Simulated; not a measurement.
# AuRu, r2SCAN: a self-consistent calculation at fixed positions

Program: an electronic-structure code (development build), plane waves with its own PAW datasets. The cell is a known structure type with other elements put in, then strained and with its atoms displaced. It was generated, and needn't be a real material.

## Input

Lengths are in Å, energies in eV and positions fractional. Keys for the starting density, mixing and convergence are left out.

```yaml
crystal:
  lattice:
    - [3.092032, -0.017763, 0.01724]
    - [-0.017763, 3.097574, 0.015527]
    - [0.01724, 0.015527, 3.133084]
  atoms:
    - { symbol: Au, position: [0.954238, 0.938801, 0.003101] }
    - { symbol: Ru, position: [0.522284, 0.442151, 0.550881] }
kpoints:
  mp_grid: { grid: [6, 6, 6], shift: [0.0, 0.5, 0.5] }
magnetization:
  spin_polarized: false
scf:
  occupations: { method: fermi_dirac }
hamiltonian:
  pseudopotentials: { kind: paw }
  xc: r2scan
basis:
  ecutwfc: 500
```

## Result

- Free energy: -19052.5699 eV per cell, -9526.2849 eV per atom (its zero depends on the PAW datasets)
- Energy extrapolated to zero smearing: -19052.5328 eV per cell
- Valence electrons: 35
- k-points at the start of the run: 108
- Spin: not polarised

Electrons near each atom are the smooth valence density's integral over a sphere (radii in Å: Au 1.40, Ru 1.40). The spheres may overlap, only waves up to 11 Å⁻¹ are summed, and the values aren't ionic charges.

| Atom | Electrons |
|---|---|
| Au 1 | 18.24 |
| Ru 2 | 15.22 |

Long-wave Fourier components of the smooth valence density, as its integral over the cell times exp(-iG·r), in electrons:

| h k l | d, Å | Re | Im |
|---|---|---|---|
| 0 0 1 | 3.133 | 2.63 | 2.92 |
| 0 1 0 | 3.097 | 1.88 | 0.99 |
| 1 0 0 | 3.092 | 1.71 | 4.81 |
| 0 1 1 | 2.214 | 14.4 | 3.24 |
| 1 0 1 | 2.213 | 14.0 | -0.81 |
| 1 -1 0 | 2.201 | 14.0 | -4.02 |
| 0 1 -1 | 2.192 | 12.6 | 7.39 |
| 1 0 -1 | 2.188 | 14.3 | 3.64 |
| 1 1 0 | 2.176 | 12.7 | 6.46 |
| 1 -1 1 | 1.802 | 2.52 | 2.82 |
| 1 -1 -1 | 1.800 | 1.09 | 0.42 |
| 1 1 1 | 1.800 | -0.13 | 3.97 |
| 1 1 -1 | 1.775 | 0.37 | 1.20 |
| 0 0 2 | 1.566 | 7.05 | -2.26 |

This state isn't known to be the ground state.
